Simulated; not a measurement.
# Se2Cr2, HSE06: a self-consistent calculation at fixed positions

Program: an electronic-structure code (development build), plane waves with its own PAW datasets. The cell matches entry 1537593 of the Crystallography Open Database, at 1.019 times its volume per atom.

## Input

Lengths are in Å, energies in eV and positions fractional. Keys for the starting density, mixing and convergence are left out.

```yaml
crystal:
  lattice:
    - [1.866869, 3.233508, 0.0]
    - [-1.866869, 3.233508, 0.0]
    - [0.0, 0.0, 6.068582]
  atoms:
    - { symbol: Se, position: [0.3333, 0.3334, 0.25] }
    - { symbol: Se, position: [0.6666, 0.6667, 0.75] }
    - { symbol: Cr, position: [0.0, 0.0, 0.0] }
    - { symbol: Cr, position: [0.0, 0.0, 0.5] }
kpoints:
  mp_grid: { grid: [4, 4, 2], shift: [0, 0, 0] }
magnetization:
  spin_polarized: false
scf:
  occupations: { method: fermi_dirac }
hamiltonian:
  pseudopotentials: { kind: paw }
  xc: hse06
basis:
  ecutwfc: 420
```

## Result

The hybrid ran on the mesh above. Its free energy and density were then corrected to a 6×6×3 mesh, by adding the change that a PBE run showed between the two meshes.

- Free energy: -17692.2781 eV per cell, -4423.0695 eV per atom (its zero depends on the PAW datasets)
- Valence electrons: 60
- k-points at the start of the run: 14
- Spin: not polarised

Electrons near each atom are the smooth valence density's integral over a sphere (radii in Å: Se 1.40, Cr 1.40). The spheres may overlap, only waves up to 11 Å⁻¹ are summed, and the values aren't ionic charges.

| Atom | Electrons |
|---|---|
| Se 1 | 15.21 |
| Se 2 | 15.21 |
| Cr 3 | 13.10 |
| Cr 4 | 13.10 |

Long-wave Fourier components of the smooth valence density, as its integral over the cell times exp(-iG·r), in electrons:

| h k l | d, Å | Re | Im |
|---|---|---|---|
| 0 1 0 | 3.233 | 8.14 | 0.00 |
| 1 0 0 | 3.233 | 8.14 | 0.00 |
| 1 1 0 | 3.233 | 8.15 | 0.00 |
| 0 0 2 | 3.034 | -3.09 | 0.00 |
| 0 1 1 | 2.854 | -18.2 | 0.01 |
| 0 1 -1 | 2.854 | 18.2 | -0.01 |
| 1 0 1 | 2.854 | -18.2 | -0.01 |
| 1 0 -1 | 2.854 | 18.2 | 0.01 |
| 1 1 1 | 2.854 | 18.2 | 0.00 |
| 1 1 -1 | 2.854 | -18.2 | 0.00 |
| 0 1 2 | 2.213 | 23.3 | 0.00 |
| 0 1 -2 | 2.213 | 23.3 | 0.00 |
| 1 0 2 | 2.213 | 23.3 | 0.00 |
| 1 0 -2 | 2.213 | 23.3 | 0.00 |

This state isn't known to be the ground state.
